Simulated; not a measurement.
# Re2Li4O6, PBE: a self-consistent calculation at fixed positions

Program: an electronic-structure code (development build), plane waves with its own PAW datasets. The cell is strained, with displaced atoms. It was generated, and needn't be a real material.

## Input

Lengths are in Å, energies in eV and positions fractional. Keys for the starting density, mixing and convergence are left out.

```yaml
crystal:
  lattice:
    - [4.849722, 0.008387, 0.000957]
    - [-2.417597, 4.211322, 0.004848]
    - [-2.421491, 1.407074, 4.810406]
  atoms:
    - { symbol: Re, position: [0.974894, 0.991248, 0.004707] }
    - { symbol: Re, position: [0.483118, 0.496215, 0.487878] }
    - { symbol: Li, position: [0.33056, 0.693344, 0.93051] }
    - { symbol: Li, position: [0.831962, 0.19236, 0.419321] }
    - { symbol: Li, position: [0.145304, 0.833864, 0.504463] }
    - { symbol: Li, position: [0.642984, 0.330978, 0.013792] }
    - { symbol: O, position: [0.871647, 0.72285, 0.765451] }
    - { symbol: O, position: [0.220853, 0.37839, 0.772954] }
    - { symbol: O, position: [0.58881, 0.074887, 0.782974] }
    - { symbol: O, position: [0.79419, 0.61872, 0.263912] }
    - { symbol: O, position: [0.091127, 0.235367, 0.252869] }
    - { symbol: O, position: [0.361642, 0.887576, 0.260711] }
kpoints:
  mp_grid: { grid: [5, 5, 4], shift: [0.5, 0.5, 0.5] }
magnetization:
  spin_polarized: false
scf:
  occupations: { method: fermi_dirac }
  lower_state_search: "off"
hamiltonian:
  pseudopotentials: { kind: paw }
  xc: pbe
basis:
  ecutwfc: 420
```

## Result

- Free energy: -25961.7348 eV per cell, -2163.4779 eV per atom (its zero depends on the PAW datasets)
- Energy extrapolated to zero smearing: -25961.6453 eV per cell
- Valence electrons: 78
- k-points at the start of the run: 50
- Spin: not polarised

Electrons near each atom are the smooth valence density's integral over a sphere (radii in Å: Re 1.40, Li 1.40, O 0.95). The spheres may overlap, only waves up to 11 Å⁻¹ are summed, and the values aren't ionic charges.

| Atom | Electrons |
|---|---|
| Re 1 | 15.05 |
| Re 2 | 14.15 |
| Li 3 | 4.55 |
| Li 4 | 4.20 |
| Li 5 | 4.60 |
| Li 6 | 4.15 |
| O 7 | 5.80 |
| O 8 | 5.82 |
| O 9 | 5.86 |
| O 10 | 5.90 |
| O 11 | 5.89 |
| O 12 | 5.84 |

Long-wave Fourier components of the smooth valence density, as the integral over the cell of the density times exp(-iG·r), in electrons:

| h k l | d, Å | Re | Im |
|---|---|---|---|
| 0 0 1 | 4.809 | 1.50 | -1.61 |
| 0 1 0 | 4.043 | 0.56 | 1.22 |
| 1 0 0 | 4.043 | 2.41 | 0.07 |
| 1 -1 -1 | 4.031 | 1.42 | 1.52 |
| 0 1 1 | 3.644 | 16.6 | -1.06 |
| 1 0 -1 | 3.634 | 15.5 | 5.13 |
| 1 -1 0 | 3.627 | 16.0 | 0.35 |
| 1 0 1 | 2.741 | 9.49 | -0.13 |
| 0 1 -1 | 2.737 | 11.8 | 0.39 |
| 1 -1 -2 | 2.737 | 13.2 | 2.05 |
| 1 1 0 | 2.435 | 5.86 | 0.58 |
| 1 -2 -1 | 2.428 | 8.43 | 0.63 |
| 2 -1 -1 | 2.425 | 10.3 | 0.70 |
| 0 0 2 | 2.405 | -4.31 | 7.69 |

This state isn't known to be the ground state.
